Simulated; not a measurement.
# S4Nb2W2, PBE +U: a self-consistent calculation at fixed positions

Program: an electronic-structure code (development build), plane waves with its own PAW datasets. The cell is a known structure type with other elements put in, then strained and with its atoms displaced. It was generated, and needn't be a real material.

## Input

Lengths are in Å, energies in eV and positions fractional. Keys for the starting density, mixing and convergence are left out.

```yaml
crystal:
  lattice:
    - [1.670171, 2.891876, -0.00124]
    - [-1.669706, 2.891608, -0.000472]
    - [-0.003392, -0.00437, 14.75965]
  atoms:
    - { symbol: S, position: [0.302971, 0.356611, 0.134076] }
    - { symbol: S, position: [0.71903, 0.640454, 0.642107] }
    - { symbol: S, position: [0.354289, 0.314364, 0.355189] }
    - { symbol: S, position: [0.661106, 0.648553, 0.855376] }
    - { symbol: Nb, position: [0.020487, 0.012679, 0.252476] }
    - { symbol: Nb, position: [0.010734, 0.001726, 0.755653] }
    - { symbol: W, position: [0.955148, 0.995045, 0.986915] }
    - { symbol: W, position: [0.004455, 0.985087, 0.496483] }
kpoints:
  mp_grid: { grid: [6, 6, 2], shift: [0.0, 0.0, 0.0] }
magnetization:
  spin_polarized: true
scf:
  occupations: { method: cold, width: 0.0635 }
hamiltonian:
  pseudopotentials: { kind: paw }
  xc: pbe
  hubbard:
    projectors: all-electron-ortho-atomic
    sites:
      - { species: Nb, l: d, u_eff: 3.21 }
      - { species: W, l: d, u_eff: 1.6 }
    double_counting: amf
basis:
  ecutwfc: 420
```

## Result

- Free energy: -33482.6074 eV per cell, -4185.3259 eV per atom (its zero depends on the PAW datasets)
- Energy extrapolated to zero smearing: -33482.6068 eV per cell
- Valence electrons: 78
- k-points at the start of the run: 40
- Spin: collinear
- Total spin moment of the cell: about 0.1 μB

Electrons near each atom are the smooth valence density's integral over a sphere (radii in Å: S 1.32, Nb 1.40, W 1.40). The spheres may overlap, only waves up to 11 Å⁻¹ are summed, and the values aren't ionic charges. The spin moments are the program's own, from other spheres that don't overlap.

| Atom | Electrons | Spin moment, μB |
|---|---|---|
| S 1 | 5.39 | -0.01 |
| S 2 | 5.44 | 0.02 |
| S 3 | 5.58 | 0.02 |
| S 4 | 5.68 | -0.01 |
| Nb 5 | 11.46 | 0.05 |
| Nb 6 | 11.56 | 0.00 |
| W 7 | 11.96 | 0.48 |
| W 8 | 11.91 | -0.52 |

Long-wave Fourier components of the smooth valence density, as its integral over the cell times exp(-iG·r), in electrons:

| h k l | d, Å | Re | Im |
|---|---|---|---|
| 0 0 1 | 14.760 | 0.44 | 0.99 |
| 0 0 2 | 7.380 | -2.56 | 3.57 |
| 0 0 3 | 4.920 | -0.55 | 1.40 |
| 0 0 4 | 3.690 | 21.3 | 0.95 |
| 0 0 5 | 2.952 | -0.54 | 1.85 |
| 1 0 0 | 2.892 | 22.3 | 0.69 |
| 0 1 0 | 2.892 | 21.2 | -0.04 |
| 1 1 0 | 2.892 | 21.2 | 0.75 |
| 1 0 -1 | 2.839 | 6.70 | 0.69 |
| 0 1 1 | 2.838 | -6.49 | -0.30 |
| 1 1 -1 | 2.838 | -5.09 | 0.94 |
| 1 0 1 | 2.838 | -7.21 | 2.30 |
| 0 1 -1 | 2.838 | 6.13 | -0.26 |
| 1 1 1 | 2.837 | 5.20 | 2.01 |

This state isn't known to be the ground state.
